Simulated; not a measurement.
# Er2Cs2Se6Zn2, PBE: a self-consistent calculation at fixed positions

Program: an electronic-structure code (development build), plane waves with its own PAW datasets. The cell is strained, with displaced atoms. It was generated, and needn't be a real material.

## Input

Lengths are in Å, energies in eV and positions fractional. Keys for the starting density, mixing and convergence are left out.

```yaml
crystal:
  lattice:
    - [4.093662, 0.003552, -0.00718]
    - [2.040008, -7.725039, 0.183098]
    - [0.018938, 0.256316, -10.712229]
  atoms:
    - { symbol: Er, position: [0.975305, 0.020185, 0.996803] }
    - { symbol: Er, position: [0.98567, 0.00578, 0.505257] }
    - { symbol: Cs, position: [0.727068, 0.490767, 0.742527] }
    - { symbol: Cs, position: [0.264181, 0.450773, 0.254087] }
    - { symbol: Se, position: [0.375574, 0.252578, 0.953078] }
    - { symbol: Se, position: [0.604103, 0.756812, 0.453181] }
    - { symbol: Se, position: [0.603747, 0.76356, 0.048537] }
    - { symbol: Se, position: [0.378381, 0.228604, 0.55256] }
    - { symbol: Se, position: [0.040627, 0.884174, 0.737802] }
    - { symbol: Se, position: [0.906119, 0.129028, 0.238958] }
    - { symbol: Zn, position: [0.531632, 0.063183, 0.758502] }
    - { symbol: Zn, position: [0.500526, 0.906392, 0.239146] }
kpoints:
  mp_grid: { grid: [5, 3, 2], shift: [0.0, 0.0, 0.5] }
magnetization:
  spin_polarized: false
scf:
  occupations: { method: fermi_dirac }
  lower_state_search: "off"
hamiltonian:
  pseudopotentials: { kind: paw }
  xc: pbe
basis:
  ecutwfc: 420
```

## Result

- Free energy: -74980.5603 eV per cell, -6248.3800 eV per atom (its zero depends on the PAW datasets)
- Energy extrapolated to zero smearing: -74979.9751 eV per cell
- Valence electrons: 182
- k-points at the start of the run: 15
- Spin: not polarised

Electrons near each atom are the smooth valence density's integral over a sphere (radii in Å: Er 1.40, Cs 1.40, Se 1.40, Zn 1.40). The spheres may overlap, only waves up to 11 Å⁻¹ are summed, and the values aren't ionic charges.

| Atom | Electrons |
|---|---|
| Er 1 | 20.02 |
| Er 2 | 20.06 |
| Cs 3 | 6.71 |
| Cs 4 | 6.74 |
| Se 5 | 15.09 |
| Se 6 | 15.02 |
| Se 7 | 15.08 |
| Se 8 | 15.12 |
| Se 9 | 15.21 |
| Se 10 | 15.12 |
| Zn 11 | 11.43 |
| Zn 12 | 11.27 |

Long-wave Fourier components of the smooth valence density, as its integral over the cell times exp(-iG·r), in electrons:

| h k l | d, Å | Re | Im |
|---|---|---|---|
| 0 0 1 | 10.703 | 0.83 | 1.46 |
| 0 1 0 | 7.720 | 70.8 | -4.92 |
| 0 1 -1 | 6.409 | -6.09 | -5.90 |
| 0 1 1 | 6.123 | 5.79 | -0.78 |
| 0 0 2 | 5.351 | 22.8 | -6.22 |
| 0 1 -2 | 4.500 | 11.1 | 3.45 |
| 0 1 2 | 4.302 | 12.2 | -6.06 |
| 1 0 0 | 3.958 | -2.09 | 7.56 |
| 1 1 0 | 3.955 | 5.96 | 2.42 |
| 0 2 0 | 3.860 | 2.28 | -0.14 |
| 1 0 1 | 3.732 | 7.93 | 4.36 |
| 1 1 -1 | 3.721 | 20.6 | -0.26 |
| 1 1 1 | 3.699 | -21.2 | 1.36 |
| 1 0 -1 | 3.694 | -10.6 | -1.32 |

This state isn't known to be the ground state.
